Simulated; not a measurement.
# Ir6Yb6Ge6, PBE: a self-consistent calculation at fixed positions

Program: an electronic-structure code (development build), plane waves with its own PAW datasets. The cell is a slab in vacuum. It was generated, and needn't be a real material.

## Input

Lengths are in Å, energies in eV and positions fractional. Keys for the starting density, mixing and convergence are left out.

```yaml
crystal:
  lattice:
    - [8.143001, 0.0, 0.0]
    - [1.033609, 4.113364, 0.0]
    - [0.0, 0.0, 22.473428]
  atoms:
    - { symbol: Ir, position: [0.572215, 0.066295, 0.099326] }
    - { symbol: Ir, position: [0.346209, 0.684509, 0.242086] }
    - { symbol: Ir, position: [0.144074, 0.299255, 0.387249] }
    - { symbol: Ir, position: [0.049155, 0.336828, 0.117494] }
    - { symbol: Ir, position: [0.853778, 0.90741, 0.273757] }
    - { symbol: Ir, position: [0.598813, 0.540177, 0.412764] }
    - { symbol: Yb, position: [0.944055, 0.880031, 0.041757] }
    - { symbol: Yb, position: [0.743717, 0.497985, 0.186873] }
    - { symbol: Yb, position: [0.516881, 0.118746, 0.328938] }
    - { symbol: Yb, position: [0.313792, 0.720885, 0.109896] }
    - { symbol: Yb, position: [0.14158, 0.213544, 0.25523] }
    - { symbol: Yb, position: [0.913718, 0.903549, 0.405236] }
    - { symbol: Ge, position: [0.23198, 0.323855, 0.029389] }
    - { symbol: Ge, position: [0.049201, 0.818739, 0.176712] }
    - { symbol: Ge, position: [0.812956, 0.4147, 0.329432] }
    - { symbol: Ge, position: [0.698519, 0.538211, 0.057233] }
    - { symbol: Ge, position: [0.490364, 0.099566, 0.201639] }
    - { symbol: Ge, position: [0.27667, 0.700403, 0.350731] }
kpoints:
  mp_grid: { grid: [3, 5, 1], shift: [0.5, 0.5, 0.0] }
magnetization:
  spin_polarized: false
scf:
  occupations: { method: fermi_dirac }
  lower_state_search: "off"
hamiltonian:
  pseudopotentials: { kind: paw }
  xc: pbe
basis:
  ecutwfc: 420
```

## Result

- Free energy: -180155.3373 eV per cell, -10008.6299 eV per atom (its zero depends on the PAW datasets)
- Energy extrapolated to zero smearing: -180154.9080 eV per cell
- Valence electrons: 330
- k-points at the start of the run: 8
- Spin: not polarised

Electrons near each atom are the smooth valence density's integral over a sphere (radii in Å: Ir 1.40, Yb 1.40, Ge 1.40). The spheres may overlap, only waves up to 11 Å⁻¹ are summed, and the values aren't ionic charges.

| Atom | Electrons |
|---|---|
| Ir 1 | 16.05 |
| Ir 2 | 16.22 |
| Ir 3 | 15.97 |
| Ir 4 | 16.18 |
| Ir 5 | 16.09 |
| Ir 6 | 15.78 |
| Yb 7 | 22.15 |
| Yb 8 | 22.12 |
| Yb 9 | 22.17 |
| Yb 10 | 22.31 |
| Yb 11 | 22.41 |
| Yb 12 | 22.15 |
| Ge 13 | 12.92 |
| Ge 14 | 13.39 |
| Ge 15 | 13.28 |
| Ge 16 | 13.05 |
| Ge 17 | 13.27 |
| Ge 18 | 13.25 |

Long-wave Fourier components of the smooth valence density, as its integral over the cell times exp(-iG·r), in electrons:

| h k l | d, Å | Re | Im |
|---|---|---|---|
| 0 0 1 | 22.473 | 38.1 | -232 |
| 0 0 2 | 11.237 | -42.2 | -14.4 |
| 1 0 0 | 7.897 | 20.2 | -1.90 |
| 0 0 3 | 7.491 | 32.8 | -62.5 |
| 1 0 1 | 7.451 | 2.31 | -16.6 |
| 1 0 -1 | 7.451 | 11.2 | -3.55 |
| 1 0 2 | 6.461 | 4.68 | 10.4 |
| 1 0 -2 | 6.461 | 22.3 | 8.57 |
| 0 0 4 | 5.618 | -37.8 | -28.7 |
| 1 0 3 | 5.435 | 17.6 | -10.3 |
| 1 0 -3 | 5.435 | -2.31 | 8.82 |
| 1 0 4 | 4.578 | 2.80 | 3.61 |
| 1 0 -4 | 4.578 | 21.9 | -8.20 |
| 0 0 5 | 4.495 | 20.5 | -20.8 |

This state isn't known to be the ground state.
